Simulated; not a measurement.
# Sn2Cd2S8Li4, r2SCAN: a self-consistent calculation at fixed positions

Program: an electronic-structure code (development build), plane waves with its own PAW datasets. The cell matches entry 4302974 of the Crystallography Open Database, at 1.010 times its volume per atom.

## Input

Lengths are in Å, energies in eV and positions fractional. Keys for the starting density, mixing and convergence are left out.

```yaml
crystal:
  lattice:
    - [7.982952, 0.0, 0.0]
    - [0.0, 6.992446, 0.0]
    - [0.0, 0.0, 6.51099]
  atoms:
    - { symbol: Sn, position: [0.5, 0.16993, 0.80797] }
    - { symbol: Sn, position: [0.0, 0.83007, 0.30797] }
    - { symbol: Cd, position: [0.5, 0.84284, 0.30459] }
    - { symbol: Cd, position: [0.0, 0.15716, 0.80459] }
    - { symbol: S, position: [0.5, 0.18476, 0.1754] }
    - { symbol: S, position: [0.0, 0.81524, 0.6754] }
    - { symbol: S, position: [0.5, 0.84406, 0.6973] }
    - { symbol: S, position: [0.0, 0.15594, 0.1973] }
    - { symbol: S, position: [0.25928, 0.3368, 0.6806] }
    - { symbol: S, position: [0.24072, 0.6632, 0.1806] }
    - { symbol: S, position: [0.74072, 0.3368, 0.6806] }
    - { symbol: S, position: [0.75928, 0.6632, 0.1806] }
    - { symbol: Li, position: [0.2453, 0.3324, 0.304] }
    - { symbol: Li, position: [0.2547, 0.6676, 0.804] }
    - { symbol: Li, position: [0.7547, 0.3324, 0.304] }
    - { symbol: Li, position: [0.7453, 0.6676, 0.804] }
kpoints:
  mp_grid: { grid: [3, 3, 3], shift: [0.5, 0.0, 0.0] }
magnetization:
  spin_polarized: false
scf:
  occupations: { method: fermi_dirac }
  lower_state_search: "off"
hamiltonian:
  pseudopotentials: { kind: paw }
  xc: r2scan
basis:
  ecutwfc: 500
```

## Result

- Free energy: -36696.9399 eV per cell, -2293.5587 eV per atom (its zero depends on the PAW datasets)
- Energy extrapolated to zero smearing: -36696.9399 eV per cell
- Valence electrons: 128
- k-points at the start of the run: 8
- Spin: not polarised

Electrons near each atom are the smooth valence density's integral over a sphere (radii in Å: Sn 1.40, Cd 1.40, S 1.32, Li 1.40). The spheres may overlap, only waves up to 11 Å⁻¹ are summed, and the values aren't ionic charges.

| Atom | Electrons |
|---|---|
| Sn 1 | 12.36 |
| Sn 2 | 12.36 |
| Cd 3 | 18.71 |
| Cd 4 | 18.71 |
| S 5 | 5.41 |
| S 6 | 5.41 |
| S 7 | 5.40 |
| S 8 | 5.40 |
| S 9 | 5.39 |
| S 10 | 5.39 |
| S 11 | 5.39 |
| S 12 | 5.39 |
| Li 13 | 2.84 |
| Li 14 | 2.84 |
| Li 15 | 2.84 |
| Li 16 | 2.84 |

Long-wave Fourier components of the smooth valence density, as its integral over the cell times exp(-iG·r), in electrons:

| h k l | d, Å | Re | Im |
|---|---|---|---|
| 0 1 0 | 6.992 | 26.0 | 0.00 |
| 1 1 0 | 5.260 | 0.00 | -7.56 |
| 1 -1 0 | 5.260 | 0.00 | 7.56 |
| 1 0 1 | 5.046 | 2.79 | 9.70 |
| 1 0 -1 | 5.046 | 2.79 | -9.70 |
| 0 1 1 | 4.765 | 35.7 | -13.1 |
| 0 1 -1 | 4.765 | -35.7 | -13.1 |
| 1 1 1 | 4.092 | 2.21 | 6.62 |
| 1 1 -1 | 4.092 | 2.21 | -6.62 |
| 1 -1 1 | 4.092 | 2.21 | 6.62 |
| 1 -1 -1 | 4.092 | 2.21 | -6.62 |
| 2 0 0 | 3.991 | 42.2 | 0.00 |
| 0 2 0 | 3.496 | -38.7 | 0.00 |
| 2 1 0 | 3.466 | 41.9 | 0.00 |

This state isn't known to be the ground state.
